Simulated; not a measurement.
# Eu2Si2K2S8, PBE: a self-consistent calculation at fixed positions

Program: an electronic-structure code (development build), plane waves with its own PAW datasets. The cell is strained, with displaced atoms. It was generated, and needn't be a real material.

## Input

Lengths are in Å, energies in eV and positions fractional. Keys for the starting density, mixing and convergence are left out.

```yaml
crystal:
  lattice:
    - [6.222874, -0.009509, 0.117001]
    - [-0.00974, 6.408083, 0.132472]
    - [-2.391478, 0.168004, 7.720775]
  atoms:
    - { symbol: Eu, position: [0.267321, 0.218525, 0.448061] }
    - { symbol: Eu, position: [0.724933, 0.723282, 0.55452] }
    - { symbol: Si, position: [0.721476, 0.165501, 0.319008] }
    - { symbol: Si, position: [0.286707, 0.679694, 0.675421] }
    - { symbol: K, position: [0.226728, 0.197949, 0.933259] }
    - { symbol: K, position: [0.775747, 0.676706, 0.058595] }
    - { symbol: S, position: [0.473451, 0.939398, 0.706769] }
    - { symbol: S, position: [0.512194, 0.446221, 0.279225] }
    - { symbol: S, position: [0.517333, 0.442729, 0.731138] }
    - { symbol: S, position: [0.483968, 0.943605, 0.271141] }
    - { symbol: S, position: [0.918237, 0.161183, 0.174692] }
    - { symbol: S, position: [0.084193, 0.682289, 0.837637] }
    - { symbol: S, position: [0.081805, 0.632841, 0.444126] }
    - { symbol: S, position: [0.907735, 0.131766, 0.563121] }
kpoints:
  mp_grid: { grid: [3, 3, 3], shift: [0.0, 0.0, 0.5] }
magnetization:
  spin_polarized: false
scf:
  occupations: { method: fermi_dirac }
  lower_state_search: "off"
hamiltonian:
  pseudopotentials: { kind: paw }
  xc: pbe
basis:
  ecutwfc: 420
```

## Result

- Free energy: -29100.5044 eV per cell, -2078.6075 eV per atom (its zero depends on the PAW datasets)
- Energy extrapolated to zero smearing: -29099.7030 eV per cell
- Valence electrons: 108
- k-points at the start of the run: 14
- Spin: not polarised

Electrons near each atom are the smooth valence density's integral over a sphere (radii in Å: Eu 1.40, Si 1.40, K 1.40, S 1.32). The spheres may overlap, only waves up to 11 Å⁻¹ are summed, and the values aren't ionic charges.

| Atom | Electrons |
|---|---|
| Eu 1 | 14.83 |
| Eu 2 | 14.84 |
| Si 3 | 4.87 |
| Si 4 | 4.84 |
| K 5 | 7.86 |
| K 6 | 7.86 |
| S 7 | 5.64 |
| S 8 | 5.47 |
| S 9 | 5.57 |
| S 10 | 5.59 |
| S 11 | 5.67 |
| S 12 | 5.53 |
| S 13 | 5.62 |
| S 14 | 5.61 |

Long-wave Fourier components of the smooth valence density, as its integral over the cell times exp(-iG·r), in electrons:

| h k l | d, Å | Re | Im |
|---|---|---|---|
| 0 0 1 | 7.759 | -25.3 | 0.48 |
| 0 1 0 | 6.404 | 0.24 | 0.35 |
| 1 0 0 | 5.979 | -5.23 | -0.28 |
| 1 0 -1 | 5.538 | 2.09 | 0.33 |
| 0 1 1 | 5.044 | -13.7 | -3.52 |
| 0 1 -1 | 4.840 | 10.3 | 3.08 |
| 1 1 0 | 4.390 | -24.7 | -4.85 |
| 1 -1 0 | 4.351 | 25.4 | -3.91 |
| 1 -1 -1 | 4.234 | -10.2 | -3.48 |
| 1 0 1 | 4.204 | 7.60 | -0.14 |
| 1 1 -1 | 4.145 | 10.1 | -1.06 |
| 0 0 2 | 3.880 | 12.3 | -0.36 |
| 1 0 -2 | 3.768 | -11.2 | -0.99 |
| 1 1 1 | 3.562 | 7.97 | -1.65 |

This state isn't known to be the ground state.
